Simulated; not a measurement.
# Ag3Ca3As3, a composed functional: a self-consistent calculation at fixed positions

Program: an electronic-structure code (development build), plane waves with its own PAW datasets. The cell is strained, with displaced atoms. It was generated, and needn't be a real material.

## Input

Lengths are in Å, energies in eV and positions fractional. Keys for the starting density, mixing and convergence are left out.

```yaml
crystal:
  lattice:
    - [7.169641, 0.023087, -0.01542]
    - [-3.564827, 6.146645, 0.070854]
    - [-0.00914, 0.043217, 4.310441]
  atoms:
    - { symbol: Ag, position: [0.239428, 0.007757, 0.990369] }
    - { symbol: Ag, position: [0.755941, 0.756142, 0.990747] }
    - { symbol: Ag, position: [0.01078, 0.261685, 0.999979] }
    - { symbol: Ca, position: [0.598169, 0.023148, 0.518583] }
    - { symbol: Ca, position: [0.4165, 0.424511, 0.507871] }
    - { symbol: Ca, position: [0.999017, 0.59066, 0.477897] }
    - { symbol: As, position: [0.332337, 0.673341, 0.997969] }
    - { symbol: As, position: [0.668726, 0.341686, 0.00921] }
    - { symbol: As, position: [0.008675, 0.999556, 0.50485] }
kpoints:
  mp_grid: { grid: [3, 3, 4], shift: [0.0, 0.0, 0.5] }
magnetization:
  spin_polarized: false
scf:
  occupations: { method: fermi_dirac }
  lower_state_search: "off"
hamiltonian:
  pseudopotentials: { kind: paw }
  xc: { exchange: r2scan, correlation: pbesol }
basis:
  ecutwfc: 500
```

## Result

- Free energy: -42931.6882 eV per cell, -4770.1876 eV per atom (its zero depends on the PAW datasets)
- Energy extrapolated to zero smearing: -42931.6881 eV per cell
- Valence electrons: 132
- k-points at the start of the run: 18
- Spin: not polarised

Electrons near each atom are the smooth valence density's integral over a sphere (radii in Å: Ag 1.40, Ca 1.40, As 1.40). The spheres may overlap, only waves up to 11 Å⁻¹ are summed, and the values aren't ionic charges.

| Atom | Electrons |
|---|---|
| Ag 1 | 18.13 |
| Ag 2 | 18.10 |
| Ag 3 | 18.09 |
| Ca 4 | 8.43 |
| Ca 5 | 8.45 |
| Ca 6 | 8.47 |
| As 7 | 14.23 |
| As 8 | 14.25 |
| As 9 | 14.22 |

Long-wave Fourier components of the smooth valence density, as the integral over the cell of the density times exp(-iG·r), in electrons:

| h k l | d, Å | Re | Im |
|---|---|---|---|
| 1 0 0 | 6.213 | 13.3 | -1.14 |
| 1 -1 0 | 6.178 | 12.7 | -1.58 |
| 0 1 0 | 6.157 | 10.1 | -0.62 |
| 0 0 1 | 4.310 | 37.1 | 1.85 |
| 2 -1 0 | 3.585 | 13.5 | 12.7 |
| 1 1 0 | 3.572 | 11.4 | -15.6 |
| 0 1 1 | 3.565 | -5.02 | 2.97 |
| 1 -1 -1 | 3.558 | -1.69 | -1.34 |
| 1 -2 0 | 3.552 | 13.2 | -17.2 |
| 1 0 1 | 3.552 | -1.93 | -1.90 |
| 1 0 -1 | 3.531 | -2.89 | 0.29 |
| 1 -1 1 | 3.512 | -3.01 | 2.40 |
| 0 1 -1 | 3.498 | -3.54 | -2.45 |
| 2 0 0 | 3.107 | -2.95 | -3.93 |

This state isn't known to be the ground state.
